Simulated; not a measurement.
# La3Mg3Tl3, a composed functional: a self-consistent calculation at fixed positions

Program: an electronic-structure code (development build), plane waves with its own PAW datasets. The cell matches entry 7222792 of the Crystallography Open Database, at 0.970 times its volume per atom.

## Input

Lengths are in Å, energies in eV and positions fractional. Keys for the starting density, mixing and convergence are left out.

```yaml
crystal:
  lattice:
    - [7.734807, 0.0, 0.0]
    - [-3.867404, 6.698543, 0.0]
    - [0.0, 0.0, 4.730578]
  atoms:
    - { symbol: La, position: [0.42374, 0.0, 0.0] }
    - { symbol: La, position: [0.57626, 0.57626, 0.0] }
    - { symbol: La, position: [0.0, 0.42374, 0.0] }
    - { symbol: Mg, position: [0.7552, 0.0, 0.5] }
    - { symbol: Mg, position: [0.2448, 0.2448, 0.5] }
    - { symbol: Mg, position: [0.0, 0.7552, 0.5] }
    - { symbol: Tl, position: [0.0, 0.0, 0.0] }
    - { symbol: Tl, position: [0.6667, 0.3333, 0.5] }
    - { symbol: Tl, position: [0.3333, 0.6667, 0.5] }
kpoints:
  mp_grid: { grid: [3, 3, 4], shift: [0.0, 0.0, 0.0] }
magnetization:
  spin_polarized: false
scf:
  occupations: { method: fermi_dirac }
  lower_state_search: "off"
hamiltonian:
  pseudopotentials: { kind: paw }
  xc: { exchange: r2scan, correlation: pbesol }
basis:
  ecutwfc: 500
```

## Result

- Free energy: -59032.3545 eV per cell, -6559.1505 eV per atom (its zero depends on the PAW datasets)
- Energy extrapolated to zero smearing: -59032.3159 eV per cell
- Valence electrons: 102
- k-points at the start of the run: 12
- Spin: not polarised

Electrons near each atom are the smooth valence density's integral over a sphere (radii in Å: La 1.40, Mg 1.40, Tl 1.40). The spheres may overlap, only waves up to 11 Å⁻¹ are summed, and the values aren't ionic charges.

| Atom | Electrons |
|---|---|
| La 1 | 8.19 |
| La 2 | 8.19 |
| La 3 | 8.19 |
| Mg 4 | 8.90 |
| Mg 5 | 8.90 |
| Mg 6 | 8.90 |
| Tl 7 | 11.49 |
| Tl 8 | 11.55 |
| Tl 9 | 11.55 |

Long-wave Fourier components of the smooth valence density, as its integral over the cell times exp(-iG·r), in electrons:

| h k l | d, Å | Re | Im |
|---|---|---|---|
| 0 1 0 | 6.699 | 2.90 | 0.00 |
| 1 0 0 | 6.699 | 2.90 | 0.00 |
| 1 -1 0 | 6.699 | 2.89 | 0.00 |
| 0 0 1 | 4.731 | -14.4 | 0.00 |
| 1 1 0 | 3.867 | 12.4 | 5.34 |
| 1 -2 0 | 3.867 | 12.4 | 5.34 |
| 2 -1 0 | 3.867 | 12.4 | -5.34 |
| 0 1 1 | 3.864 | 4.84 | 0.00 |
| 0 1 -1 | 3.864 | 4.84 | 0.00 |
| 1 0 1 | 3.864 | 4.84 | 0.00 |
| 1 0 -1 | 3.864 | 4.84 | 0.00 |
| 1 -1 1 | 3.864 | 4.85 | 0.00 |
| 1 -1 -1 | 3.864 | 4.85 | 0.00 |
| 0 2 0 | 3.349 | 2.55 | 0.00 |

This state isn't known to be the ground state.
